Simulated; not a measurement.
# V2Te2, PBE +U: a self-consistent calculation at fixed positions

Program: an electronic-structure code (development build), plane waves with its own PAW datasets. The cell is a known structure type with other elements put in, at an estimated volume. It was generated, and needn't be a real material.

## Input

Lengths are in Å, energies in eV and positions fractional. Keys for the starting density, mixing and convergence are left out.

```yaml
crystal:
  lattice:
    - [6.03324713, 3.01662356, 3.01662356]
    - [3.01662356, 6.03324713, 3.01662356]
    - [3.01662356, 3.01662356, 6.03324713]
  atoms:
    - { symbol: V, position: [0.0, 0.0, 0.0], spin: 2.0 }
    - { symbol: V, position: [0.5, 0.5, 0.5], spin: -2.0 }
    - { symbol: Te, position: [0.25, 0.25, 0.25] }
    - { symbol: Te, position: [0.75, 0.75, 0.75] }
kpoints:
  mp_grid: { grid: [5, 5, 5], shift: [0.5, 0.5, 0.5] }
magnetization:
  spin_polarized: true
scf:
  occupations: { method: fermi_dirac, width: 0.0379 }
hamiltonian:
  pseudopotentials: { kind: paw }
  xc: pbe
  hubbard:
    sites: [{ species: V, l: d, u_eff: 3.03 }]
    projectors: all-electron-ortho-atomic
basis:
  ecutwfc: 420
```

## Result

- Free energy: -19782.2905 eV per cell, -4945.5726 eV per atom (its zero depends on the PAW datasets)
- Energy extrapolated to zero smearing: -19782.2905 eV per cell
- Valence electrons: 58
- k-points at the start of the run: 19
- Spin: collinear
- Total spin moment of the cell: about 0.0 μB

Electrons near each atom are the smooth valence density's integral over a sphere (radii in Å: V 1.40, Te 1.40). The spheres may overlap, only waves up to 11 Å⁻¹ are summed, and the values aren't ionic charges. The spin moments are the program's own, from other spheres that don't overlap.

| Atom | Electrons | Spin moment, μB |
|---|---|---|
| V 1 | 11.61 | 2.87 |
| V 2 | 11.61 | -2.87 |
| Te 3 | 14.18 | 0.00 |
| Te 4 | 14.18 | 0.00 |

Long-wave Fourier components of the smooth valence density, as the integral over the cell of the density times exp(-iG·r), in electrons:

| h k l | d, Å | Re | Im |
|---|---|---|---|
| 1 0 1 | 3.483 | -2.99 | 0.00 |
| 1 1 0 | 3.483 | -2.99 | 0.00 |
| 0 1 1 | 3.483 | -2.99 | 0.00 |
| 2 2 2 | 3.483 | -2.97 | 0.00 |
| 2 1 1 | 3.017 | 35.5 | 0.00 |
| 1 1 2 | 3.017 | 35.5 | 0.00 |
| 1 2 1 | 3.017 | 35.5 | 0.00 |
| 0 1 -1 | 2.133 | 25.5 | 0.00 |
| 1 0 -1 | 2.133 | 25.5 | 0.00 |
| 1 -1 0 | 2.133 | 25.5 | 0.00 |
| 3 2 3 | 2.133 | 25.5 | 0.00 |
| 2 3 3 | 2.133 | 25.5 | 0.00 |
| 3 3 2 | 2.133 | 25.5 | 0.00 |
| 0 0 2 | 1.819 | -0.03 | 0.00 |

This state isn't known to be the ground state.
